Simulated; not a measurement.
# O6Li2GeTe, r2SCAN: a self-consistent calculation at fixed positions

Program: an electronic-structure code (development build), plane waves with its own PAW datasets. The cell is a crystal's, with a point defect. It was generated, and needn't be a real material.

## Input

Lengths are in Å, energies in eV and positions fractional. Keys for the starting density, mixing and convergence are left out.

```yaml
crystal:
  lattice:
    - [2.55084, 4.43539, 0.042621]
    - [-2.618082, 4.474212, 0.035227]
    - [0.029486, -2.92688, 4.881742]
  atoms:
    - { symbol: O, position: [0.295414, 0.299824, 0.902475] }
    - { symbol: Li, position: [0.043378, 0.035115, 0.096458] }
    - { symbol: Ge, position: [0.498289, 0.501435, 0.511205] }
    - { symbol: Te, position: [0.812476, 0.82347, 0.470583] }
    - { symbol: O, position: [0.870854, 0.625197, 0.724215] }
    - { symbol: Li, position: [0.242876, 0.861334, 0.72155] }
    - { symbol: O, position: [0.615071, 0.236446, 0.728516] }
    - { symbol: O, position: [0.106974, 0.444169, 0.27076] }
    - { symbol: O, position: [0.717806, 0.097992, 0.273482] }
    - { symbol: O, position: [0.471631, 0.722948, 0.289468] }
kpoints:
  mp_grid: { grid: [4, 4, 4], shift: [0.0, 0.0, 0.0] }
magnetization:
  spin_polarized: false
scf:
  occupations: { method: gaussian, width: 0.0275 }
  lower_state_search: "off"
hamiltonian:
  pseudopotentials: { kind: paw }
  xc: r2scan
total_charge: -1
basis:
  ecutwfc: 500
```

## Result

- Free energy: -15099.6253 eV per cell, -1509.9625 eV per atom (its zero depends on the PAW datasets)
- Energy extrapolated to zero smearing: -15099.6236 eV per cell
- Valence electrons: 73
- k-points at the start of the run: 36
- Spin: not polarised

Electrons near each atom are the smooth valence density's integral over a sphere (radii in Å: O 0.95, Li 1.40, Ge 1.40, Te 1.40). The spheres may overlap, only waves up to 11 Å⁻¹ are summed, and the values aren't ionic charges.

| Atom | Electrons |
|---|---|
| O 1 | 5.35 |
| Li 2 | 2.90 |
| Ge 3 | 13.86 |
| Te 4 | 15.35 |
| O 5 | 5.72 |
| Li 6 | 4.07 |
| O 7 | 5.69 |
| O 8 | 5.75 |
| O 9 | 5.78 |
| O 10 | 5.89 |

Long-wave Fourier components of the smooth valence density, as its integral over the cell times exp(-iG·r), in electrons:

| h k l | d, Å | Re | Im |
|---|---|---|---|
| 0 0 1 | 4.907 | -22.5 | -2.50 |
| 0 1 0 | 4.311 | -8.88 | 5.63 |
| 1 0 0 | 4.266 | -8.31 | 10.9 |
| 1 1 -1 | 4.242 | -3.96 | -6.41 |
| 1 1 0 | 3.841 | -0.18 | 14.4 |
| 0 1 -1 | 3.829 | 2.41 | -10.9 |
| 1 0 -1 | 3.784 | 7.34 | -12.9 |
| 0 1 1 | 2.858 | 9.59 | -15.8 |
| 1 0 1 | 2.850 | 7.05 | -13.6 |
| 1 1 -2 | 2.813 | 8.82 | 11.1 |
| 1 2 -1 | 2.592 | 10.7 | 3.82 |
| 1 -1 0 | 2.584 | 13.3 | 3.23 |
| 2 1 -1 | 2.558 | 12.0 | 0.62 |
| 1 1 1 | 2.476 | -6.43 | -5.14 |

This state isn't known to be the ground state.
